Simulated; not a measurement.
# Se2O4Yb4F, PBE: a self-consistent calculation at fixed positions

Program: an electronic-structure code (development build), plane waves with its own PAW datasets. The cell is a crystal's, with a point defect. It was generated, and needn't be a real material.

## Input

Lengths are in Å, energies in eV and positions fractional. Keys for the starting density, mixing and convergence are left out.

```yaml
crystal:
  lattice:
    - [5.591496, 3.277338, 0.101956]
    - [-1.872789, 3.292853, -0.067725]
    - [2.010424, 3.233067, 6.746473]
  atoms:
    - { symbol: Se, position: [0.054932, 0.05008, 0.946777] }
    - { symbol: Se, position: [0.486166, 0.549686, 0.010983] }
    - { symbol: O, position: [0.393214, 0.732873, 0.573518] }
    - { symbol: O, position: [0.914986, 0.241908, 0.585131] }
    - { symbol: O, position: [0.154565, 0.792949, 0.362112] }
    - { symbol: O, position: [0.636584, 0.339664, 0.367667] }
    - { symbol: Yb, position: [0.043036, 0.394842, 0.289741] }
    - { symbol: Yb, position: [0.494333, 0.835028, 0.291289] }
    - { symbol: Yb, position: [0.496363, 0.125644, 0.679875] }
    - { symbol: Yb, position: [0.970437, 0.640883, 0.707835] }
    - { symbol: F, position: [0.742152, 0.716099, 0.450694] }
kpoints:
  mp_grid: { grid: [3, 5, 3], shift: [0.5, 0.0, 0.0] }
magnetization:
  spin_polarized: false
scf:
  occupations: { method: fermi_dirac }
  lower_state_search: "off"
hamiltonian:
  pseudopotentials: { kind: paw }
  xc: pbe
basis:
  ecutwfc: 420
```

## Result

- Free energy: -69205.8454 eV per cell, -6291.4405 eV per atom (its zero depends on the PAW datasets)
- Energy extrapolated to zero smearing: -69205.4334 eV per cell
- Valence electrons: 159
- k-points at the start of the run: 23
- Spin: not polarised

Electrons near each atom are the smooth valence density's integral over a sphere (radii in Å: Se 1.40, O 0.95, Yb 1.40, F 0.96). The spheres may overlap, only waves up to 11 Å⁻¹ are summed, and the values aren't ionic charges.

| Atom | Electrons |
|---|---|
| Se 1 | 15.11 |
| Se 2 | 15.18 |
| O 3 | 5.79 |
| O 4 | 5.79 |
| O 5 | 5.83 |
| O 6 | 5.68 |
| Yb 7 | 22.53 |
| Yb 8 | 22.67 |
| Yb 9 | 22.26 |
| Yb 10 | 22.19 |
| F 11 | 6.74 |

Long-wave Fourier components of the smooth valence density, as its integral over the cell times exp(-iG·r), in electrons:

| h k l | d, Å | Re | Im |
|---|---|---|---|
| 0 0 1 | 6.724 | -21.4 | -2.81 |
| 1 0 1 | 5.910 | -3.37 | -2.56 |
| 1 0 0 | 5.765 | -2.25 | -3.52 |
| 1 0 2 | 3.742 | -4.16 | 14.5 |
| 0 1 0 | 3.679 | -6.64 | 12.0 |
| 1 0 -1 | 3.633 | 7.80 | -16.1 |
| 0 1 1 | 3.611 | 7.04 | 6.01 |
| 0 0 2 | 3.362 | -27.1 | 5.21 |
| 1 1 1 | 3.289 | -7.07 | -6.15 |
| 1 -1 0 | 3.249 | -21.1 | 3.96 |
| 2 0 1 | 3.239 | -18.6 | 1.25 |
| 1 -1 1 | 2.981 | 74.5 | 7.61 |
| 1 1 0 | 2.972 | -18.7 | -14.1 |
| 2 0 2 | 2.955 | -7.64 | -7.44 |

This state isn't known to be the ground state.
